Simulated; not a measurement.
# Sb2CrDy6, a composed functional: a self-consistent calculation at fixed positions

Program: an electronic-structure code (development build), plane waves with its own PAW datasets. The cell is a known structure type with other elements put in, then strained and with its atoms displaced. It was generated, and needn't be a real material.

## Input

Lengths are in Å, energies in eV and positions fractional. Keys for the starting density, mixing and convergence are left out.

```yaml
crystal:
  lattice:
    - [4.316482, 6.972413, 0.041955]
    - [-4.248217, 6.933, 0.021338]
    - [0.010516, 0.01864, 4.191536]
  atoms:
    - { symbol: Sb, position: [0.375256, 0.300605, 0.022156] }
    - { symbol: Sb, position: [0.689292, 0.686632, 0.02636] }
    - { symbol: Cr, position: [0.991327, 0.007016, 0.469874] }
    - { symbol: Dy, position: [0.605855, 0.374448, 0.485566] }
    - { symbol: Dy, position: [0.376404, 0.032375, 0.50601] }
    - { symbol: Dy, position: [0.9882, 0.609538, 0.573322] }
    - { symbol: Dy, position: [0.231145, 0.76308, 0.992462] }
    - { symbol: Dy, position: [0.765631, 0.017773, 0.036346] }
    - { symbol: Dy, position: [0.988142, 0.225029, 0.963445] }
kpoints:
  mp_grid: { grid: [3, 3, 4], shift: [0.5, 0.5, 0.5] }
magnetization:
  spin_polarized: false
scf:
  occupations: { method: fermi_dirac }
  lower_state_search: "off"
hamiltonian:
  pseudopotentials: { kind: paw }
  xc: { exchange: { rpbe: 0.29, rpw86: 0.71 }, correlation: lda }
basis:
  ecutwfc: 420
```

## Result

- Free energy: -80953.7884 eV per cell, -8994.8654 eV per atom (its zero depends on the PAW datasets)
- Energy extrapolated to zero smearing: -80952.6006 eV per cell
- Valence electrons: 164
- k-points at the start of the run: 18
- Spin: not polarised

Electrons near each atom are the smooth valence density's integral over a sphere (radii in Å: Sb 1.40, Cr 1.40, Dy 1.40). The spheres may overlap, only waves up to 11 Å⁻¹ are summed, and the values aren't ionic charges.

| Atom | Electrons |
|---|---|
| Sb 1 | 13.42 |
| Sb 2 | 13.32 |
| Cr 3 | 13.48 |
| Dy 4 | 17.96 |
| Dy 5 | 17.94 |
| Dy 6 | 17.94 |
| Dy 7 | 17.98 |
| Dy 8 | 18.18 |
| Dy 9 | 18.10 |

Long-wave Fourier components of the smooth valence density, as its integral over the cell times exp(-iG·r), in electrons:

| h k l | d, Å | Re | Im |
|---|---|---|---|
| 1 0 0 | 7.323 | 11.4 | 5.02 |
| 0 1 0 | 7.261 | 17.0 | -7.87 |
| 1 1 0 | 6.952 | 11.3 | 6.28 |
| 1 -1 0 | 4.282 | 0.94 | -15.5 |
| 0 0 1 | 4.191 | 12.1 | 1.17 |
| 2 1 0 | 4.093 | 1.82 | -1.68 |
| 1 2 0 | 4.060 | 4.63 | -11.4 |
| 2 0 0 | 3.662 | 7.06 | 8.50 |
| 1 0 1 | 3.652 | 9.11 | 12.4 |
| 0 1 1 | 3.631 | 2.99 | -3.08 |
| 0 2 0 | 3.631 | -3.12 | -12.9 |
| 0 1 -1 | 3.629 | 8.12 | 10.9 |
| 1 0 -1 | 3.624 | -0.96 | -6.98 |
| 1 1 1 | 3.604 | 9.58 | -5.25 |

This state isn't known to be the ground state.
